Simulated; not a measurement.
# Pd2Pb2CaAu, HSE06: a self-consistent calculation at fixed positions

Program: an electronic-structure code (development build), plane waves with its own PAW datasets. The cell is a crystal's, with a point defect. It was generated, and needn't be a real material.

## Input

Lengths are in Å, energies in eV and positions fractional. Keys for the starting density, mixing and convergence are left out.

```yaml
crystal:
  lattice:
    - [0.000393, 4.858525, 0.026002]
    - [4.851072, 0.000393, 0.007584]
    - [2.416598, 2.398141, -5.8092]
  atoms:
    - { symbol: Pd, position: [0.736097, 0.27178, 0.496779], spin: 1.0 }
    - { symbol: Pd, position: [0.279502, 0.774185, 0.515268], spin: 1.0 }
    - { symbol: Pb, position: [0.343631, 0.375737, 0.218698], spin: 0.0 }
    - { symbol: Pb, position: [0.59515, 0.641014, 0.758854], spin: 0.0 }
    - { symbol: Ca, position: [0.983295, 0.984043, 0.037403], spin: 0.0 }
    - { symbol: Au, position: [0.843867, 0.476991, 0.048898], spin: 0.0 }
kpoints:
  mp_grid: { grid: [2, 2, 2], shift: [0, 0, 0] }
magnetization:
  spin_polarized: true
scf:
  occupations: { method: fermi_dirac }
hamiltonian:
  pseudopotentials: { kind: paw }
  xc: hse06
basis:
  ecutwfc: 420
```

## Result

The hybrid ran on the mesh above. Its free energy and density were then corrected to a 4×4×3 mesh, by adding the change that a PBE run showed between the two meshes.

- Free energy: -52738.5174 eV per cell, -8789.7529 eV per atom (its zero depends on the PAW datasets)
- Valence electrons: 93
- k-points at the start of the run: 8
- Spin: collinear, with every site's spin moment under 0.01 μB

Electrons near each atom are the smooth valence density's integral over a sphere (radii in Å: Pd 1.40, Pb 1.40, Ca 1.40, Au 1.40). The spheres may overlap, only waves up to 11 Å⁻¹ are summed, and the values aren't ionic charges.

| Atom | Electrons |
|---|---|
| Pd 1 | 17.25 |
| Pd 2 | 17.23 |
| Pb 3 | 12.48 |
| Pb 4 | 12.28 |
| Ca 5 | 8.60 |
| Au 6 | 18.47 |

Long-wave Fourier components of the smooth valence density, as its integral over the cell times exp(-iG·r), in electrons:

| h k l | d, Å | Re | Im |
|---|---|---|---|
| 0 0 1 | 5.826 | -5.36 | -5.49 |
| 1 0 0 | 4.501 | -2.56 | 10.8 |
| 0 1 0 | 4.483 | -21.3 | -0.77 |
| 0 1 1 | 4.473 | -26.4 | 1.53 |
| 1 0 1 | 4.467 | 8.97 | 3.76 |
| 1 1 1 | 3.433 | -11.0 | -0.38 |
| 1 -1 0 | 3.433 | -11.6 | -7.95 |
| 1 0 -1 | 3.050 | 19.8 | 14.5 |
| 0 1 -1 | 3.037 | 5.52 | -4.63 |
| 0 1 2 | 3.027 | 4.48 | 3.29 |
| 1 0 2 | 3.018 | 17.5 | 5.46 |
| 1 1 0 | 2.970 | 22.2 | -13.9 |
| 1 -1 -1 | 2.964 | 25.9 | -5.76 |
| 1 -1 1 | 2.950 | 19.2 | -5.43 |

This state isn't known to be the ground state.
